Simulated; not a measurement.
# Ba3V2O8, r2SCAN: a self-consistent calculation at fixed positions

Program: an electronic-structure code (development build), plane waves with its own PAW datasets. The cell is strained, with displaced atoms. It was generated, and needn't be a real material.

## Input

Lengths are in Å, energies in eV and positions fractional. Keys for the starting density, mixing and convergence are left out.

```yaml
crystal:
  lattice:
    - [2.98729814, 1.69043536, 7.19843059]
    - [-2.84687344, 1.62587144, 7.15641423]
    - [0.01429835, -3.42539998, 7.20307857]
  atoms:
    - { symbol: Ba, position: [0.9949965, 0.99159247, 0.01699776] }
    - { symbol: Ba, position: [0.79793365, 0.80178601, 0.79784624] }
    - { symbol: Ba, position: [0.20287413, 0.20413289, 0.21369617] }
    - { symbol: V, position: [0.57617807, 0.60396586, 0.60062759] }
    - { symbol: V, position: [0.38768085, 0.41813517, 0.41154708] }
    - { symbol: O, position: [0.66945786, 0.67198381, 0.67423427] }
    - { symbol: O, position: [0.32419261, 0.32745685, 0.33681431] }
    - { symbol: O, position: [0.74174624, 0.21428754, 0.74435962] }
    - { symbol: O, position: [0.73103681, 0.73254245, 0.23847812] }
    - { symbol: O, position: [0.26375283, 0.73517099, 0.7088456] }
    - { symbol: O, position: [0.29735287, 0.74563062, 0.26354354] }
    - { symbol: O, position: [0.72501379, 0.28674718, 0.28613893] }
    - { symbol: O, position: [0.27071277, 0.26634106, 0.75846987] }
kpoints:
  mp_grid: { grid: [4, 4, 4], shift: [0.5, 0.0, 0.0] }
magnetization:
  spin_polarized: false
scf:
  occupations: { method: fermi_dirac }
  lower_state_search: "off"
hamiltonian:
  pseudopotentials: { kind: paw }
  xc: r2scan
basis:
  ecutwfc: 500
```

## Result

- Free energy: -28294.8678 eV per cell, -2176.5283 eV per atom (its zero depends on the PAW datasets)
- Energy extrapolated to zero smearing: -28294.8678 eV per cell
- Valence electrons: 104
- k-points at the start of the run: 32
- Spin: not polarised

Electrons near each atom are the smooth valence density's integral over a sphere (radii in Å: Ba 1.40, V 1.40, O 0.95). The spheres may overlap, only waves up to 11 Å⁻¹ are summed, and the values aren't ionic charges.

| Atom | Electrons |
|---|---|
| Ba 1 | 7.33 |
| Ba 2 | 7.34 |
| Ba 3 | 7.33 |
| V 4 | 14.77 |
| V 5 | 15.49 |
| O 6 | 5.71 |
| O 7 | 5.78 |
| O 8 | 5.65 |
| O 9 | 5.68 |
| O 10 | 5.89 |
| O 11 | 5.83 |
| O 12 | 5.75 |
| O 13 | 5.73 |

Long-wave Fourier components of the smooth valence density, as the integral over the cell of the density times exp(-iG·r), in electrons:

| h k l | d, Å | Re | Im |
|---|---|---|---|
| 1 1 1 | 7.185 | 1.63 | 0.46 |
| 1 0 0 | 4.979 | -17.1 | -1.57 |
| 0 0 1 | 4.958 | -15.8 | 0.01 |
| 0 1 0 | 4.862 | -14.4 | 1.56 |
| 0 1 1 | 4.603 | 9.47 | 1.42 |
| 1 1 0 | 4.579 | 8.63 | 0.62 |
| 1 0 1 | 4.575 | 8.66 | 2.76 |
| 2 1 1 | 3.721 | -16.7 | -0.38 |
| 1 1 2 | 3.717 | -17.3 | 0.23 |
| 1 2 1 | 3.638 | -17.9 | 2.42 |
| 2 2 2 | 3.593 | -25.5 | -0.28 |
| 2 1 2 | 3.297 | 19.9 | -0.76 |
| 1 2 2 | 3.282 | 20.1 | -3.42 |
| 2 2 1 | 3.271 | 19.0 | 0.67 |

This state isn't known to be the ground state.
